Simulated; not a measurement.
# CdAgCs2Cl6, a composed functional: a self-consistent calculation at fixed positions

Program: an electronic-structure code (development build), plane waves with its own PAW datasets. The cell is a known structure type with other elements put in, then strained and with its atoms displaced. It was generated, and needn't be a real material.

## Input

Lengths are in Å, energies in eV and positions fractional. Keys for the starting density, mixing and convergence are left out.

```yaml
crystal:
  lattice:
    - [-0.166393, 5.330468, 5.472101]
    - [5.32724, -0.07317, 5.378878]
    - [5.278907, 5.188912, -0.024837]
  atoms:
    - { symbol: Cd, position: [0.006493, 0.0056, 0.984269] }
    - { symbol: Ag, position: [0.496646, 0.509733, 0.498808] }
    - { symbol: Cs, position: [0.751071, 0.756858, 0.738392] }
    - { symbol: Cs, position: [0.250091, 0.255461, 0.251527] }
    - { symbol: Cl, position: [0.761792, 0.762879, 0.238466] }
    - { symbol: Cl, position: [0.246631, 0.240204, 0.760515] }
    - { symbol: Cl, position: [0.245114, 0.751972, 0.751638] }
    - { symbol: Cl, position: [0.752132, 0.249606, 0.233288] }
    - { symbol: Cl, position: [0.765288, 0.256558, 0.746742] }
    - { symbol: Cl, position: [0.231338, 0.761354, 0.244962] }
kpoints:
  mp_grid: { grid: [3, 3, 3], shift: [0.5, 0.5, 0.5] }
magnetization:
  spin_polarized: false
scf:
  occupations: { method: fermi_dirac }
  lower_state_search: "off"
hamiltonian:
  pseudopotentials: { kind: paw }
  xc: { exchange: r2scan, correlation: pbesol }
basis:
  ecutwfc: 500
```

## Result

- Free energy: -33815.9672 eV per cell, -3381.5967 eV per atom (its zero depends on the PAW datasets)
- Energy extrapolated to zero smearing: -33815.9088 eV per cell
- Valence electrons: 99
- k-points at the start of the run: 14
- Spin: not polarised

Electrons near each atom are the smooth valence density's integral over a sphere (radii in Å: Cd 1.40, Ag 1.40, Cs 1.40, Cl 1.28). The spheres may overlap, only waves up to 11 Å⁻¹ are summed, and the values aren't ionic charges.

| Atom | Electrons |
|---|---|
| Cd 1 | 18.56 |
| Ag 2 | 17.69 |
| Cs 3 | 6.68 |
| Cs 4 | 6.68 |
| Cl 5 | 6.20 |
| Cl 6 | 6.21 |
| Cl 7 | 6.21 |
| Cl 8 | 6.19 |
| Cl 9 | 6.22 |
| Cl 10 | 6.21 |

Long-wave Fourier components of the smooth valence density, as its integral over the cell times exp(-iG·r), in electrons:

| h k l | d, Å | Re | Im |
|---|---|---|---|
| 1 0 0 | 6.358 | 3.04 | -1.07 |
| 0 1 0 | 6.215 | 2.07 | 0.38 |
| 0 0 1 | 6.136 | 1.82 | 1.62 |
| 1 1 1 | 6.100 | 3.59 | 0.92 |
| 1 1 0 | 5.437 | 32.8 | -1.51 |
| 0 1 1 | 5.382 | 32.8 | -0.61 |
| 1 0 1 | 5.293 | 32.8 | 1.07 |
| 1 0 -1 | 3.866 | 29.2 | -1.76 |
| 1 -1 0 | 3.852 | 29.3 | 0.52 |
| 2 1 1 | 3.816 | 29.3 | 0.61 |
| 1 2 1 | 3.784 | 28.9 | -2.70 |
| 0 1 -1 | 3.770 | 28.8 | -3.23 |
| 1 1 2 | 3.700 | 28.6 | 0.43 |
| 2 1 0 | 3.311 | 1.14 | -1.37 |

This state isn't known to be the ground state.
